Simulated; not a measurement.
# Te4In2Zn, PBE: a self-consistent calculation at fixed positions

Program: an electronic-structure code (development build), plane waves with its own PAW datasets. The cell is a known structure type with other elements put in, at an estimated volume. It was generated, and needn't be a real material.

## Input

Lengths are in Å, energies in eV and positions fractional. Keys for the starting density, mixing and convergence are left out.

```yaml
crystal:
  lattice:
    - [0.0, 6.102954, 0.0]
    - [6.102954, 0.0, 0.0]
    - [3.051477, 3.051477, -6.101886]
  atoms:
    - { symbol: Te, position: [0.35, 0.39, 0.74] }
    - { symbol: Te, position: [0.61, 0.09, 0.26] }
    - { symbol: Te, position: [0.91, 0.87, 0.74] }
    - { symbol: Te, position: [0.13, 0.65, 0.26] }
    - { symbol: In, position: [0.75, 0.25, 0.5] }
    - { symbol: Zn, position: [0.0, 0.0, 0.0] }
    - { symbol: In, position: [0.5, 0.5, 0.0] }
kpoints:
  mp_grid: { grid: [4, 4, 3], shift: [0.5, 0.5, 0.0] }
magnetization:
  spin_polarized: false
scf:
  occupations: { method: fermi_dirac, width: 0.0412 }
  lower_state_search: "off"
hamiltonian:
  pseudopotentials: { kind: paw }
  xc: pbe
basis:
  ecutwfc: 420
```

## Result

- Free energy: -42436.9238 eV per cell, -6062.4177 eV per atom (its zero depends on the PAW datasets)
- Energy extrapolated to zero smearing: -42436.9238 eV per cell
- Valence electrons: 102
- k-points at the start of the run: 24
- Spin: not polarised

Electrons near each atom are the smooth valence density's integral over a sphere (radii in Å: Te 1.40, In 1.40, Zn 1.40). The spheres may overlap, only waves up to 11 Å⁻¹ are summed, and the values aren't ionic charges.

| Atom | Electrons |
|---|---|
| Te 1 | 14.19 |
| Te 2 | 14.19 |
| Te 3 | 14.19 |
| Te 4 | 14.19 |
| In 5 | 11.51 |
| Zn 6 | 11.31 |
| In 7 | 11.53 |

Long-wave Fourier components of the smooth valence density, as its integral over the cell times exp(-iG·r), in electrons:

| h k l | d, Å | Re | Im |
|---|---|---|---|
| 0 0 1 | 6.102 | 7.31 | 0.00 |
| 0 1 0 | 5.458 | 2.16 | -5.75 |
| 0 1 1 | 5.458 | 2.16 | 5.75 |
| 1 0 0 | 5.458 | 2.16 | 5.75 |
| 1 0 1 | 5.458 | 2.16 | -5.75 |
| 1 1 1 | 4.315 | 9.18 | 0.00 |
| 1 -1 0 | 4.315 | 9.18 | 0.00 |
| 1 1 0 | 3.523 | 26.3 | 41.8 |
| 1 1 2 | 3.523 | 26.3 | -41.8 |
| 1 -1 1 | 3.523 | 26.3 | 41.8 |
| 1 -1 -1 | 3.523 | 26.3 | -41.8 |
| 0 1 2 | 3.385 | -1.30 | -11.5 |
| 0 1 -1 | 3.385 | -1.30 | 11.5 |
| 1 0 2 | 3.385 | -1.30 | 11.5 |

This state isn't known to be the ground state.
